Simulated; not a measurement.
# N2Cu2Bi, a composed functional: a self-consistent calculation at fixed positions

Program: an electronic-structure code (development build), plane waves with its own PAW datasets. The cell is a known structure type with other elements put in, then strained and with its atoms displaced. It was generated, and needn't be a real material.

## Input

Lengths are in Å, energies in eV and positions fractional. Keys for the starting density, mixing and convergence are left out.

```yaml
crystal:
  lattice:
    - [-0.015596, 3.723093, -0.0111]
    - [3.528995, -0.015596, 0.007051]
    - [1.74544, 1.871473, -5.649974]
  atoms:
    - { symbol: "N", position: [0.274538, 0.759096, 0.484582], spin: 0.0 }
    - { symbol: "N", position: [0.773929, 0.237895, 0.491906], spin: 0.0 }
    - { symbol: Cu, position: [0.361629, 0.324202, 0.291507], spin: 1.0 }
    - { symbol: Cu, position: [0.605674, 0.607195, 0.684676], spin: -1.0 }
    - { symbol: Bi, position: [0.950616, 0.967542, 0.011611], spin: 0.0 }
kpoints:
  mp_grid: { grid: [5, 5, 3], shift: [0, 0, 0] }
magnetization:
  spin_polarized: true
scf:
  occupations: { method: fermi_dirac, width: 0.0254 }
hamiltonian:
  pseudopotentials: { kind: paw }
  xc: { exchange: pbesol, correlation: pbesol, exx: { coeff: 0.31 } }
basis:
  ecutwfc: 420
```

## Result

- Free energy: -26249.8282 eV per cell, -5249.9656 eV per atom (its zero depends on the PAW datasets)
- Energy extrapolated to zero smearing: -26249.8282 eV per cell
- Valence electrons: 63
- k-points at the start of the run: 38
- Spin: collinear
- Total spin moment of the cell: about 0.9 μB

Electrons near each atom are the smooth valence density's integral over a sphere (radii in Å: N 1.02, Cu 1.40, Bi 1.40). The spheres may overlap, only waves up to 11 Å⁻¹ are summed, and the values aren't ionic charges. The spin moments are the program's own, from other spheres that don't overlap.

| Atom | Electrons | Spin moment, μB |
|---|---|---|
| N 1 | 4.47 | 0.78 |
| N 2 | 4.50 | -0.06 |
| Cu 3 | 18.77 | 0.14 |
| Cu 4 | 18.73 | -0.01 |
| Bi 5 | 12.66 | -0.03 |

Long-wave Fourier components of the smooth valence density, as its integral over the cell times exp(-iG·r), in electrons:

| h k l | d, Å | Re | Im |
|---|---|---|---|
| 0 0 1 | 5.648 | -8.32 | -2.41 |
| 1 0 1 | 3.542 | -4.07 | -0.13 |
| 1 0 0 | 3.529 | -13.6 | 0.50 |
| 0 1 0 | 3.372 | -9.77 | -2.42 |
| 0 1 1 | 3.365 | -7.04 | -3.42 |
| 0 0 2 | 2.824 | -8.49 | -3.50 |
| 1 0 2 | 2.655 | 33.4 | 7.96 |
| 1 0 -1 | 2.639 | 30.8 | 3.16 |
| 0 1 -1 | 2.580 | 31.0 | 5.41 |
| 1 -1 0 | 2.572 | 27.4 | -1.43 |
| 0 1 2 | 2.570 | 31.2 | 9.79 |
| 1 1 1 | 2.550 | 24.2 | 13.1 |
| 1 -1 1 | 2.347 | -0.62 | 0.17 |
| 1 -1 -1 | 2.335 | 5.16 | 0.83 |

This state isn't known to be the ground state.
